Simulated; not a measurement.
# Ba2Co2S2O2, a composed functional: a self-consistent calculation at fixed positions

Program: an electronic-structure code (development build), plane waves with its own PAW datasets. The cell is a known structure type with other elements put in, at an estimated volume. It was generated, and needn't be a real material.

## Input

Lengths are in Å, energies in eV and positions fractional. Keys for the starting density, mixing and convergence are left out.

```yaml
crystal:
  lattice:
    - [3.889155, 0.0, 0.0]
    - [1.944577, -6.309041, 0.0]
    - [0.0, 0.0, -6.005175]
  atoms:
    - { symbol: Ba, position: [0.39205, 0.2159, 0.75] }
    - { symbol: Ba, position: [0.60795, 0.7841, 0.25] }
    - { symbol: Co, position: [0.09778, 0.80444, 0.75] }
    - { symbol: Co, position: [0.90222, 0.19556, 0.25] }
    - { symbol: S, position: [0.69394, 0.61212, 0.75] }
    - { symbol: S, position: [0.30606, 0.38788, 0.25] }
    - { symbol: O, position: [0.0, 0.0, 0.0] }
    - { symbol: O, position: [0.0, 0.0, 0.5] }
kpoints:
  mp_grid: { grid: [5, 3, 3], shift: [0.5, 0.0, 0.5] }
magnetization:
  spin_polarized: false
scf:
  occupations: { method: fermi_dirac }
  lower_state_search: "off"
hamiltonian:
  pseudopotentials: { kind: paw }
  xc: { exchange: r2scan, correlation: pbe }
basis:
  ecutwfc: 500
```

## Result

- Free energy: -25145.4631 eV per cell, -3143.1829 eV per atom (its zero depends on the PAW datasets)
- Energy extrapolated to zero smearing: -25145.3304 eV per cell
- Valence electrons: 78
- k-points at the start of the run: 16
- Spin: not polarised

Electrons near each atom are the smooth valence density's integral over a sphere (radii in Å: Ba 1.40, Co 1.39, S 1.32, O 0.95). The spheres may overlap, only waves up to 11 Å⁻¹ are summed, and the values aren't ionic charges.

| Atom | Electrons |
|---|---|
| Ba 1 | 7.41 |
| Ba 2 | 7.41 |
| Co 3 | 16.90 |
| Co 4 | 16.90 |
| S 5 | 5.44 |
| S 6 | 5.44 |
| O 7 | 5.68 |
| O 8 | 5.68 |

Long-wave Fourier components of the smooth valence density, as its integral over the cell times exp(-iG·r), in electrons:

| h k l | d, Å | Re | Im |
|---|---|---|---|
| 0 1 0 | 6.309 | 17.3 | 0.00 |
| 0 1 1 | 4.350 | -21.5 | 0.00 |
| 0 1 -1 | 4.350 | 21.5 | 0.00 |
| 1 0 0 | 3.717 | 22.6 | 0.00 |
| 1 1 0 | 3.717 | 22.6 | 0.00 |
| 1 0 1 | 3.160 | 14.1 | 0.00 |
| 1 0 -1 | 3.160 | -14.1 | 0.00 |
| 1 1 1 | 3.160 | -14.1 | 0.00 |
| 1 1 -1 | 3.160 | 14.1 | 0.00 |
| 0 2 0 | 3.155 | -16.5 | 0.00 |
| 0 0 2 | 3.003 | -28.1 | 0.00 |
| 1 2 0 | 2.856 | 9.18 | 0.00 |
| 1 -1 0 | 2.856 | 9.18 | 0.00 |
| 0 2 1 | 2.793 | -8.14 | 0.00 |

This state isn't known to be the ground state.
